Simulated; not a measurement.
# CaAu2Ge2, a composed functional: a self-consistent calculation at fixed positions

Program: an electronic-structure code (development build), plane waves with its own PAW datasets. The cell is a known structure type with other elements put in, at an estimated volume. It was generated, and needn't be a real material.

## Input

Lengths are in Å, energies in eV and positions fractional. Keys for the starting density, mixing and convergence are left out.

```yaml
crystal:
  lattice:
    - [0.0, 4.434897, 0.0]
    - [4.434897, 0.0, 0.0]
    - [2.217449, 2.217449, -5.143249]
  atoms:
    - { symbol: Ca, position: [0.0, 0.0, 0.0] }
    - { symbol: Au, position: [0.75, 0.25, 0.5] }
    - { symbol: Au, position: [0.25, 0.75, 0.5] }
    - { symbol: Ge, position: [0.362, 0.362, 0.276] }
    - { symbol: Ge, position: [0.638, 0.638, 0.724] }
kpoints:
  mp_grid: { grid: [5, 5, 4], shift: [0.0, 0.0, 0.0] }
magnetization:
  spin_polarized: false
scf:
  occupations: { method: fermi_dirac, width: 0.04 }
  lower_state_search: "off"
hamiltonian:
  pseudopotentials: { kind: paw }
  xc:
    exchange: { pbe: { weight: 1.0, kappa: 0.873, mu: 0.1312 } }
    correlation: { pbe: { weight: 1.0, beta: 0.0762 } }
basis:
  ecutwfc: 420
```

## Result

- Free energy: -36291.5831 eV per cell, -7258.3166 eV per atom (its zero depends on the PAW datasets)
- Energy extrapolated to zero smearing: -36291.5772 eV per cell
- Valence electrons: 76
- k-points at the start of the run: 33
- Spin: not polarised

Electrons near each atom are the smooth valence density's integral over a sphere (radii in Å: Ca 1.40, Au 1.40, Ge 1.40). The spheres may overlap, only waves up to 11 Å⁻¹ are summed, and the values aren't ionic charges.

| Atom | Electrons |
|---|---|
| Ca 1 | 8.35 |
| Au 2 | 18.07 |
| Au 3 | 18.07 |
| Ge 4 | 13.15 |
| Ge 5 | 13.15 |

Long-wave Fourier components of the smooth valence density, as its integral over the cell times exp(-iG·r), in electrons:

| h k l | d, Å | Re | Im |
|---|---|---|---|
| 0 0 1 | 5.143 | -27.9 | 0.00 |
| 0 1 0 | 4.072 | -7.56 | 0.00 |
| 0 1 1 | 4.072 | -7.56 | 0.00 |
| 1 0 0 | 4.072 | -7.56 | 0.00 |
| 1 0 1 | 4.072 | -7.56 | 0.00 |
| 1 -1 0 | 3.136 | 1.21 | 0.00 |
| 1 1 1 | 3.136 | 1.22 | 0.00 |
| 0 1 2 | 2.713 | 20.6 | 0.00 |
| 0 1 -1 | 2.713 | 20.6 | 0.00 |
| 1 0 2 | 2.713 | 20.6 | 0.00 |
| 1 0 -1 | 2.713 | 20.6 | 0.00 |
| 1 -1 1 | 2.678 | 23.0 | 0.00 |
| 1 -1 -1 | 2.678 | 23.0 | 0.00 |
| 1 1 0 | 2.678 | 23.0 | 0.00 |

This state isn't known to be the ground state.
